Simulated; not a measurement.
# TiNaS2, PBE: a self-consistent calculation at fixed positions

Program: an electronic-structure code (development build), plane waves with its own PAW datasets. The cell is strained, with displaced atoms. It was generated, and needn't be a real material.

## Input

Lengths are in Å, energies in eV and positions fractional. Keys for the starting density, mixing and convergence are left out.

```yaml
crystal:
  lattice:
    - [1.715686, 2.998691, -0.0139]
    - [-1.72, 3.001182, -0.039201]
    - [-1.668527, 0.940594, 6.897928]
  atoms:
    - { symbol: Ti, position: [0.050573, 0.935169, 0.006411] }
    - { symbol: Na, position: [0.518359, 0.003389, 0.508984] }
    - { symbol: S, position: [0.287415, 0.451986, 0.83565] }
    - { symbol: S, position: [0.719071, 0.553746, 0.211246] }
kpoints:
  mp_grid: { grid: [6, 6, 3], shift: [0.5, 0.0, 0.0] }
magnetization:
  spin_polarized: true
  magnetic_field: -105.07
scf:
  occupations: { method: fermi_dirac }
hamiltonian:
  pseudopotentials: { kind: paw }
  xc: pbe
basis:
  ecutwfc: 420
```

## Result

- Free energy: -5794.8280 eV per cell, -1448.7070 eV per atom (its zero depends on the PAW datasets)
- Energy extrapolated to zero smearing: -5794.7881 eV per cell
- Valence electrons: 33
- k-points at the start of the run: 54
- Spin: collinear
- Total spin moment of the cell: about -0.5 μB

Electrons near each atom are the smooth valence density's integral over a sphere (radii in Å: Ti 1.40, Na 1.40, S 1.32). The spheres may overlap, only waves up to 11 Å⁻¹ are summed, and the values aren't ionic charges. The spin moments are the program's own, from other spheres that don't overlap.

| Atom | Electrons | Spin moment, μB |
|---|---|---|
| Ti 1 | 11.46 | -0.26 |
| Na 2 | 8.27 | 0.00 |
| S 3 | 5.66 | 0.00 |
| S 4 | 5.51 | 0.00 |

Long-wave Fourier components of the smooth valence density, as its integral over the cell times exp(-iG·r), in electrons:

| h k l | d, Å | Re | Im |
|---|---|---|---|
| 0 0 1 | 6.918 | 6.37 | -0.58 |
| 0 0 2 | 3.459 | 10.4 | -0.04 |
| 1 1 0 | 2.976 | 0.12 | 1.59 |
| 1 0 0 | 2.951 | -0.83 | -1.49 |
| 0 1 1 | 2.944 | -0.24 | 3.19 |
| 0 1 0 | 2.883 | 8.29 | 2.80 |
| 1 1 1 | 2.868 | 8.79 | 0.00 |
| 1 0 -1 | 2.861 | 8.47 | -2.99 |
| 1 1 -1 | 2.617 | 16.2 | 0.74 |
| 1 0 1 | 2.588 | 15.3 | -3.88 |
| 0 1 2 | 2.562 | 15.4 | 0.16 |
| 0 1 -1 | 2.447 | -2.79 | 2.21 |
| 1 0 -2 | 2.416 | -1.89 | -1.92 |
| 1 1 2 | 2.411 | -1.78 | 2.23 |

This state isn't known to be the ground state.
